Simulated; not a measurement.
# Pd12Hf4, PBE: a self-consistent calculation at fixed positions

Program: an electronic-structure code (development build), plane waves with its own PAW datasets. The cell is disordered. It was generated, and needn't be a real material.

## Input

Lengths are in Å, energies in eV and positions fractional. Keys for the starting density, mixing and convergence are left out.

```yaml
crystal:
  lattice:
    - [6.686265, -1.092821, 0.850802]
    - [-1.311329, 5.510158, 0.942214]
    - [0.063131, -0.440388, 7.316006]
  atoms:
    - { symbol: Pd, position: [0.211721, 0.487701, 0.982302] }
    - { symbol: Pd, position: [0.835301, 0.450772, 0.328558] }
    - { symbol: Pd, position: [0.579638, 0.705844, 0.80893] }
    - { symbol: Pd, position: [0.486844, 0.479562, 0.306729] }
    - { symbol: Pd, position: [0.907285, 0.168185, 0.744271] }
    - { symbol: Pd, position: [0.251911, 0.773861, 0.519552] }
    - { symbol: Pd, position: [0.298662, 0.391126, 0.66875] }
    - { symbol: Pd, position: [0.549329, 0.325854, 0.010211] }
    - { symbol: Pd, position: [0.950049, 0.710325, 0.773167] }
    - { symbol: Pd, position: [0.098492, 0.285483, 0.41769] }
    - { symbol: Pd, position: [0.563715, 0.05747, 0.284631] }
    - { symbol: Pd, position: [0.673154, 0.384897, 0.661322] }
    - { symbol: Hf, position: [0.338382, 0.974735, 0.823029] }
    - { symbol: Hf, position: [0.781549, 0.840392, 0.461313] }
    - { symbol: Hf, position: [0.793794, 0.863289, 0.071151] }
    - { symbol: Hf, position: [0.182244, 0.973995, 0.204374] }
kpoints:
  mp_grid: { grid: [3, 4, 3], shift: [0.5, 0.5, 0.0] }
magnetization:
  spin_polarized: false
scf:
  occupations: { method: fermi_dirac }
  lower_state_search: "off"
hamiltonian:
  pseudopotentials: { kind: paw }
  xc: pbe
basis:
  ecutwfc: 420
```

## Result

- Free energy: -146557.4387 eV per cell, -9159.8399 eV per atom (its zero depends on the PAW datasets)
- Energy extrapolated to zero smearing: -146557.2743 eV per cell
- Valence electrons: 320
- k-points at the start of the run: 18
- Spin: not polarised

Electrons near each atom are the smooth valence density's integral over a sphere (radii in Å: Pd 1.40, Hf 1.40). The spheres may overlap, only waves up to 11 Å⁻¹ are summed, and the values aren't ionic charges.

| Atom | Electrons |
|---|---|
| Pd 1 | 17.37 |
| Pd 2 | 17.66 |
| Pd 3 | 17.99 |
| Pd 4 | 17.66 |
| Pd 5 | 17.59 |
| Pd 6 | 17.58 |
| Pd 7 | 17.81 |
| Pd 8 | 17.76 |
| Pd 9 | 17.68 |
| Pd 10 | 17.72 |
| Pd 11 | 17.76 |
| Pd 12 | 17.90 |
| Hf 13 | 24.18 |
| Hf 14 | 24.25 |
| Hf 15 | 24.16 |
| Hf 16 | 24.20 |

Long-wave Fourier components of the smooth valence density, as its integral over the cell times exp(-iG·r), in electrons:

| h k l | d, Å | Re | Im |
|---|---|---|---|
| 0 0 1 | 7.152 | -8.41 | 7.64 |
| 1 0 0 | 6.258 | -10.7 | 7.33 |
| 0 1 0 | 5.288 | 7.50 | 12.5 |
| 1 0 1 | 5.238 | -6.61 | -9.19 |
| 1 -1 0 | 5.098 | 31.2 | -14.6 |
| 0 1 1 | 4.640 | 7.11 | -11.7 |
| 1 0 -1 | 4.315 | -23.1 | -4.96 |
| 1 -1 -1 | 4.159 | 14.1 | -3.98 |
| 1 -1 1 | 4.143 | -2.50 | -20.3 |
| 0 1 -1 | 3.948 | 19.5 | 19.7 |
| 0 0 2 | 3.576 | -30.7 | 21.9 |
| 1 1 0 | 3.448 | -3.24 | 5.28 |
| 1 1 1 | 3.407 | 2.94 | 21.2 |
| 1 0 2 | 3.401 | 9.05 | -3.65 |

This state isn't known to be the ground state.
